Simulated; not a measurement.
# Zn2C2Ge6, r2SCAN: a self-consistent calculation at fixed positions

Program: an electronic-structure code (development build), plane waves with its own PAW datasets. The cell is a known structure type with other elements put in, at an estimated volume. It was generated, and needn't be a real material.

## Input

Lengths are in Å, energies in eV and positions fractional. Keys for the starting density, mixing and convergence are left out.

```yaml
crystal:
  lattice:
    - [5.732885, 0.0, 0.0]
    - [-2.866442, 4.964833, 0.0]
    - [-2.866442, 1.654944, 6.170946]
  atoms:
    - { symbol: Zn, position: [0.0, 0.0, 0.0] }
    - { symbol: Zn, position: [0.5, 0.5, 0.5] }
    - { symbol: C, position: [0.25, 0.75, 0.75] }
    - { symbol: C, position: [0.75, 0.25, 0.25] }
    - { symbol: Ge, position: [0.5264, 0.75, 0.75] }
    - { symbol: Ge, position: [0.25, 0.0264, 0.75] }
    - { symbol: Ge, position: [0.9736, 0.4736, 0.75] }
    - { symbol: Ge, position: [0.4736, 0.25, 0.25] }
    - { symbol: Ge, position: [0.75, 0.9736, 0.25] }
    - { symbol: Ge, position: [0.0264, 0.5264, 0.25] }
kpoints:
  mp_grid: { grid: [4, 4, 3], shift: [0.5, 0.5, 0.5] }
magnetization:
  spin_polarized: false
scf:
  occupations: { method: fermi_dirac }
  lower_state_search: "off"
hamiltonian:
  pseudopotentials: { kind: paw }
  xc: r2scan
basis:
  ecutwfc: 500
```

## Result

- Free energy: -32954.5974 eV per cell, -3295.4597 eV per atom (its zero depends on the PAW datasets)
- Energy extrapolated to zero smearing: -32954.5239 eV per cell
- Valence electrons: 116
- k-points at the start of the run: 16
- Spin: not polarised

Electrons near each atom are the smooth valence density's integral over a sphere (radii in Å: Zn 1.40, C 1.06, Ge 1.40). The spheres may overlap, only waves up to 11 Å⁻¹ are summed, and the values aren't ionic charges.

| Atom | Electrons |
|---|---|
| Zn 1 | 11.42 |
| Zn 2 | 11.42 |
| C 3 | 5.15 |
| C 4 | 5.15 |
| Ge 5 | 13.67 |
| Ge 6 | 13.67 |
| Ge 7 | 13.67 |
| Ge 8 | 13.67 |
| Ge 9 | 13.67 |
| Ge 10 | 13.67 |

Long-wave Fourier components of the smooth valence density, as its integral over the cell times exp(-iG·r), in electrons:

| h k l | d, Å | Re | Im |
|---|---|---|---|
| 0 1 1 | 4.375 | -1.68 | 0.00 |
| 1 -1 0 | 4.375 | -1.67 | 0.00 |
| 1 0 -1 | 4.375 | -1.68 | 0.00 |
| 1 0 1 | 3.385 | 37.3 | 0.00 |
| 0 1 -1 | 3.385 | 37.3 | 0.00 |
| 1 -1 -2 | 3.385 | 37.3 | 0.00 |
| 0 0 2 | 3.086 | -46.7 | 0.00 |
| 1 1 0 | 2.866 | -2.58 | 0.00 |
| 1 -2 -1 | 2.866 | -2.57 | 0.00 |
| 2 -1 -1 | 2.866 | -2.57 | 0.00 |
| 1 1 1 | 2.600 | 40.8 | 0.00 |
| 1 1 -1 | 2.600 | -40.8 | 0.00 |
| 1 -2 0 | 2.600 | 40.8 | 0.00 |
| 1 -2 -2 | 2.600 | -40.8 | 0.00 |

This state isn't known to be the ground state.
